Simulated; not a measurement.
# Se8Mg2Nd4, PBE: a self-consistent calculation at fixed positions

Program: an electronic-structure code (development build), plane waves with its own PAW datasets. The cell is a known structure type with other elements put in, then strained and with its atoms displaced. It was generated, and needn't be a real material.

## Input

Lengths are in Å, energies in eV and positions fractional. Keys for the starting density, mixing and convergence are left out.

```yaml
crystal:
  lattice:
    - [0.073298, 5.630445, 5.655313]
    - [5.675484, 0.094762, 5.633849]
    - [5.694002, 5.6275, 0.076243]
  atoms:
    - { symbol: Se, position: [0.388959, 0.380717, 0.381596] }
    - { symbol: Se, position: [0.406502, 0.871819, 0.858307] }
    - { symbol: Se, position: [0.389959, 0.383318, 0.844875] }
    - { symbol: Se, position: [0.872136, 0.393738, 0.863834] }
    - { symbol: Se, position: [0.853229, 0.390952, 0.374645] }
    - { symbol: Se, position: [0.880595, 0.855972, 0.872432] }
    - { symbol: Se, position: [0.382726, 0.852813, 0.386688] }
    - { symbol: Se, position: [0.859327, 0.866192, 0.402419] }
    - { symbol: Mg, position: [0.007406, 0.994794, 0.994627] }
    - { symbol: Mg, position: [0.250524, 0.249314, 0.251133] }
    - { symbol: Nd, position: [0.62079, 0.6182, 0.634216] }
    - { symbol: Nd, position: [0.127703, 0.621509, 0.617751] }
    - { symbol: Nd, position: [0.624022, 0.625608, 0.121153] }
    - { symbol: Nd, position: [0.630279, 0.128345, 0.617129] }
kpoints:
  mp_grid: { grid: [3, 3, 3], shift: [0.0, 0.0, 0.5] }
magnetization:
  spin_polarized: false
scf:
  occupations: { method: fermi_dirac }
  lower_state_search: "off"
hamiltonian:
  pseudopotentials: { kind: paw }
  xc: pbe
basis:
  ecutwfc: 420
```

## Result

- Free energy: -76937.4997 eV per cell, -5495.5357 eV per atom (its zero depends on the PAW datasets)
- Energy extrapolated to zero smearing: -76936.3689 eV per cell
- Valence electrons: 204
- k-points at the start of the run: 14
- Spin: not polarised

Electrons near each atom are the smooth valence density's integral over a sphere (radii in Å: Se 1.40, Mg 1.40, Nd 1.40). The spheres may overlap, only waves up to 11 Å⁻¹ are summed, and the values aren't ionic charges.

| Atom | Electrons |
|---|---|
| Se 1 | 15.31 |
| Se 2 | 15.30 |
| Se 3 | 15.30 |
| Se 4 | 15.28 |
| Se 5 | 15.28 |
| Se 6 | 15.24 |
| Se 7 | 15.26 |
| Se 8 | 15.28 |
| Mg 9 | 8.98 |
| Mg 10 | 8.96 |
| Nd 11 | 11.81 |
| Nd 12 | 11.77 |
| Nd 13 | 11.77 |
| Nd 14 | 11.79 |

Long-wave Fourier components of the smooth valence density, as its integral over the cell times exp(-iG·r), in electrons:

| h k l | d, Å | Re | Im |
|---|---|---|---|
| 1 1 1 | 6.574 | -12.0 | -12.7 |
| 1 0 0 | 6.461 | -14.0 | 13.6 |
| 0 0 1 | 6.456 | -14.5 | 14.3 |
| 0 1 0 | 6.427 | -14.6 | 13.5 |
| 0 1 1 | 5.647 | -0.64 | 0.53 |
| 1 1 0 | 5.606 | -0.36 | -0.24 |
| 1 0 1 | 5.580 | 2.75 | 0.01 |
| 1 1 2 | 4.002 | 16.5 | 2.89 |
| 1 2 1 | 3.998 | 16.4 | -0.46 |
| 2 1 1 | 3.990 | 16.7 | 2.45 |
| 1 0 -1 | 3.960 | 17.2 | 0.79 |
| 1 -1 0 | 3.938 | 16.4 | -2.48 |
| 0 1 -1 | 3.921 | 16.6 | 0.48 |
| 1 2 2 | 3.429 | 16.9 | -17.0 |

This state isn't known to be the ground state.
